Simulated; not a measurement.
# BAs, a composed functional: a self-consistent calculation at fixed positions

Program: an electronic-structure code (development build), plane waves with its own PAW datasets. The cell matches entry 9008833 of the Crystallography Open Database, at 0.972 times its volume per atom.

## Input

Lengths are in Å, energies in eV and positions fractional. Keys for the starting density, mixing and convergence are left out.

```yaml
crystal:
  lattice:
    - [0.0, 2.36576935, 2.36576935]
    - [2.36576935, 0.0, 2.36576935]
    - [2.36576935, 2.36576935, 0.0]
  atoms:
    - { symbol: B, position: [0.0, 0.0, 0.0] }
    - { symbol: As, position: [0.25, 0.25, 0.25] }
kpoints:
  mp_grid: { grid: [7, 7, 7], shift: [0.0, 0.0, 0.0] }
magnetization:
  spin_polarized: false
scf:
  occupations: { method: fermi_dirac }
  lower_state_search: "off"
hamiltonian:
  pseudopotentials: { kind: paw }
  xc:
    exchange: { pbe: { weight: 1.0, kappa: 0.65, mu: 0.1365 } }
    correlation: lyp
basis:
  ecutwfc: 420
```

## Result

- Free energy: -4964.7930 eV per cell, -2482.3965 eV per atom (its zero depends on the PAW datasets)
- Energy extrapolated to zero smearing: -4964.7929 eV per cell
- Valence electrons: 18
- k-points at the start of the run: 20
- Spin: not polarised

Electrons near each atom are the smooth valence density's integral over a sphere (radii in Å: B 1.15, As 1.40). The spheres may overlap, only waves up to 11 Å⁻¹ are summed, and the values aren't ionic charges.

| Atom | Electrons |
|---|---|
| B 1 | 3.15 |
| As 2 | 14.69 |

Long-wave Fourier components of the smooth valence density, as its integral over the cell times exp(-iG·r), in electrons:

| h k l | d, Å | Re | Im |
|---|---|---|---|
| 0 0 1 | 2.732 | 1.27 | -9.46 |
| 0 1 0 | 2.732 | 1.27 | -9.46 |
| 1 0 0 | 2.732 | 1.27 | -9.46 |
| 1 1 1 | 2.732 | 1.27 | 9.46 |
| 0 1 1 | 2.366 | -7.54 | 0.00 |
| 1 0 1 | 2.366 | -7.54 | 0.00 |
| 1 1 0 | 2.366 | -7.54 | 0.00 |
| 0 1 -1 | 1.673 | 6.03 | 0.00 |
| 1 0 -1 | 1.673 | 6.03 | 0.00 |
| 1 1 2 | 1.673 | 6.03 | 0.00 |
| 1 -1 0 | 1.673 | 6.03 | 0.00 |
| 1 2 1 | 1.673 | 6.03 | 0.00 |
| 2 1 1 | 1.673 | 6.03 | 0.00 |
| 0 1 2 | 1.427 | -0.04 | 4.68 |

This state isn't known to be the ground state.
